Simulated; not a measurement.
# NdNi, PBE: a self-consistent calculation at fixed positions

Program: an electronic-structure code (development build), plane waves with its own PAW datasets. The cell is a known structure type with other elements put in, then strained and with its atoms displaced. It was generated, and needn't be a real material.

## Input

Lengths are in Å, energies in eV and positions fractional. Keys for the starting density, mixing and convergence are left out.

```yaml
crystal:
  lattice:
    - [3.548821, 0.026948, -0.00138]
    - [0.026948, 3.504179, 0.001018]
    - [-0.00138, 0.001018, 3.562639]
  atoms:
    - { symbol: Nd, position: [0.504202, 0.490046, 0.463267] }
    - { symbol: Ni, position: [0.994427, 0.993745, 0.039932] }
kpoints:
  mp_grid: { grid: [5, 5, 5], shift: [0.0, 0.0, 0.5] }
magnetization:
  spin_polarized: false
scf:
  occupations: { method: fermi_dirac }
  lower_state_search: "off"
hamiltonian:
  pseudopotentials: { kind: paw }
  xc: pbe
basis:
  ecutwfc: 420
```

## Result

- Free energy: -13169.5924 eV per cell, -6584.7962 eV per atom (its zero depends on the PAW datasets)
- Energy extrapolated to zero smearing: -13169.3040 eV per cell
- Valence electrons: 32
- k-points at the start of the run: 63
- Spin: not polarised

Electrons near each atom are the smooth valence density's integral over a sphere (radii in Å: Nd 1.40, Ni 1.38). The spheres may overlap, only waves up to 11 Å⁻¹ are summed, and the values aren't ionic charges.

| Atom | Electrons |
|---|---|
| Nd 1 | 11.55 |
| Ni 2 | 17.43 |

Long-wave Fourier components of the smooth valence density, as the integral over the cell of the density times exp(-iG·r), in electrons:

| h k l | d, Å | Re | Im |
|---|---|---|---|
| 0 0 1 | 3.563 | 6.52 | -5.50 |
| 1 0 0 | 3.549 | 6.79 | 0.73 |
| 0 1 0 | 3.504 | 6.83 | 0.09 |
| 1 0 -1 | 2.515 | 16.7 | 2.21 |
| 1 0 1 | 2.513 | 17.0 | -1.63 |
| 1 1 0 | 2.513 | 17.3 | 1.10 |
| 0 1 1 | 2.499 | 16.8 | -1.15 |
| 0 1 -1 | 2.497 | 16.7 | 2.69 |
| 1 -1 0 | 2.474 | 17.1 | -0.49 |
| 1 1 -1 | 2.053 | 6.70 | 4.07 |
| 1 1 1 | 2.053 | 7.15 | -2.78 |
| 1 -1 -1 | 2.033 | 7.04 | 3.64 |
| 1 -1 1 | 2.031 | 6.88 | -3.14 |
| 0 0 2 | 1.781 | 10.2 | -3.57 |

This state isn't known to be the ground state. Spin polarisation was switched off, and a magnetic state may lie much lower.
